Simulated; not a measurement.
# VO3Pb, PBEsol +U: a self-consistent calculation at fixed positions

Program: an electronic-structure code (development build), plane waves with its own PAW datasets. The cell is a known structure type with other elements put in, at an estimated volume. It was generated, and needn't be a real material.

## Input

Lengths are in Å, energies in eV and positions fractional. Keys for the starting density, mixing and convergence are left out.

```yaml
crystal:
  lattice:
    - [3.88288099, 0.0, 0.0]
    - [0.0, 3.88288099, 0.0]
    - [0.0, 0.0, 3.88288099]
  symmetry: { detect: false, time_reversal: true }
  atoms:
    - { symbol: V, position: [0.0, 0.0, 0.0], spin: 1.0 }
    - { symbol: O, position: [0.5, 0.0, 0.0] }
    - { symbol: O, position: [0.0, 0.5, 0.0] }
    - { symbol: O, position: [0.0, 0.0, 0.5] }
    - { symbol: Pb, position: [0.5, 0.5, 0.5] }
kpoints:
  mp_grid: { grid: [5, 5, 5], shift: [0.0, 0.0, 0.0] }
magnetization:
  spin_polarized: true
scf:
  occupations: { method: fermi_dirac, width: 0.0232 }
hamiltonian:
  pseudopotentials: { kind: paw }
  xc: pbesol
  hubbard:
    projectors: all-electron-ortho-atomic
    sites: [{ species: V, l: d, u_eff: 2.48 }]
basis:
  ecutwfc: 420
```

## Result

- Free energy: -16322.2967 eV per cell, -3264.4593 eV per atom (its zero depends on the PAW datasets)
- Energy extrapolated to zero smearing: -16322.2962 eV per cell
- Valence electrons: 45
- k-points at the start of the run: 63
- Spin: collinear
- Total spin moment of the cell: about 1.0 μB

Electrons near each atom are the smooth valence density's integral over a sphere (radii in Å: V 1.40, O 0.95, Pb 1.40). The spheres may overlap, only waves up to 11 Å⁻¹ are summed, and the values aren't ionic charges. The spin moments are the program's own, from other spheres that don't overlap.

| Atom | Electrons | Spin moment, μB |
|---|---|---|
| V 1 | 13.27 | 0.93 |
| O 2 | 5.67 | -0.07 |
| O 3 | 5.67 | -0.07 |
| O 4 | 5.67 | -0.07 |
| Pb 5 | 11.81 | -0.01 |

Eigenvalues of the Hubbard occupation matrices (spin up; spin down):

- V 1 3d: 0.31 0.31 0.55 0.55 0.55; 0.15 0.15 0.15 0.28 0.28

Long-wave Fourier components of the smooth valence density, as its integral over the cell times exp(-iG·r), in electrons:

| h k l | d, Å | Re | Im |
|---|---|---|---|
| 0 0 1 | 3.883 | 5.37 | 0.00 |
| 0 1 0 | 3.883 | 5.37 | 0.00 |
| 1 0 0 | 3.883 | 5.37 | 0.00 |
| 0 1 1 | 2.746 | 10.2 | 0.00 |
| 0 1 -1 | 2.746 | 10.2 | 0.00 |
| 1 0 1 | 2.746 | 10.2 | 0.00 |
| 1 0 -1 | 2.746 | 10.2 | 0.00 |
| 1 1 0 | 2.746 | 10.2 | 0.00 |
| 1 -1 0 | 2.746 | 10.2 | 0.00 |
| 1 1 1 | 2.242 | -9.22 | 0.00 |
| 1 1 -1 | 2.242 | -9.22 | 0.00 |
| 1 -1 1 | 2.242 | -9.22 | 0.00 |
| 1 -1 -1 | 2.242 | -9.22 | 0.00 |
| 0 0 2 | 1.941 | 18.1 | 0.00 |

This state isn't known to be the ground state.
